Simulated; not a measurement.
# HgS4Cd, a composed functional: a self-consistent calculation at fixed positions

Program: an electronic-structure code (development build), plane waves with its own PAW datasets. The cell is a slab in vacuum. It was generated, and needn't be a real material.

## Input

Lengths are in Å, energies in eV and positions fractional. Keys for the starting density, mixing and convergence are left out.

```yaml
crystal:
  lattice:
    - [8.293617, 0.0, 0.0]
    - [1.021066, -4.088173, 0.0]
    - [0.0, 0.0, 22.71792252]
  atoms:
    - { symbol: Hg, position: [0.96443, 0.408978, 0.61619996] }
    - { symbol: S, position: [0.997748, 0.112286, 0.37415393] }
    - { symbol: S, position: [0.264807, 0.96393, 0.59881703] }
    - { symbol: S, position: [0.987584, 0.775324, 0.51962586] }
    - { symbol: S, position: [0.69834, 0.207887, 0.62584607] }
    - { symbol: Cd, position: [0.500325, 0.509065, 0.43671486] }
kpoints:
  mp_grid: { grid: [3, 5, 1], shift: [0.0, 0.5, 0.0] }
magnetization:
  spin_polarized: false
scf:
  occupations: { method: fermi_dirac, width: 0.057 }
  lower_state_search: "off"
hamiltonian:
  pseudopotentials: { kind: paw }
  xc: { exchange: rpbe, correlation: none }
efield:
  axis: 3
  dipole_correction: true
  amplitude: -0.134
basis:
  ecutwfc: 420
```

## Result

- Free energy: -25436.6528 eV per cell, -4239.4421 eV per atom (its zero depends on the PAW datasets)
- Energy extrapolated to zero smearing: -25436.5522 eV per cell
- Valence electrons: 64
- k-points at the start of the run: 8
- Spin: not polarised

Electrons near each atom are the smooth valence density's integral over a sphere (radii in Å: Hg 1.40, S 1.32, Cd 1.40). The spheres may overlap, only waves up to 11 Å⁻¹ are summed, and the values aren't ionic charges.

| Atom | Electrons |
|---|---|
| Hg 1 | 18.38 |
| S 2 | 4.70 |
| S 3 | 4.80 |
| S 4 | 4.79 |
| S 5 | 4.88 |
| Cd 6 | 18.45 |

Long-wave Fourier components of the smooth valence density, as its integral over the cell times exp(-iG·r), in electrons:

| h k l | d, Å | Re | Im |
|---|---|---|---|
| 0 0 1 | 22.718 | -52.0 | 9.73 |
| 0 0 2 | 11.359 | 22.7 | -12.1 |
| 1 0 0 | 8.046 | 7.84 | 4.38 |
| 1 0 1 | 7.585 | -6.79 | 11.6 |
| 1 0 -1 | 7.585 | -0.39 | -17.1 |
| 0 0 3 | 7.573 | 7.99 | 4.69 |
| 1 0 2 | 6.566 | -2.06 | -25.0 |
| 1 0 -2 | 6.566 | -9.99 | 23.3 |
| 0 0 4 | 5.679 | -26.1 | 8.58 |
| 1 0 3 | 5.515 | 12.1 | 30.4 |
| 1 0 -3 | 5.515 | 15.6 | -22.8 |
| 1 0 4 | 4.640 | -15.6 | -25.7 |
| 1 0 -4 | 4.640 | -12.1 | 17.8 |
| 0 0 5 | 4.544 | 27.0 | -20.2 |

This state isn't known to be the ground state.
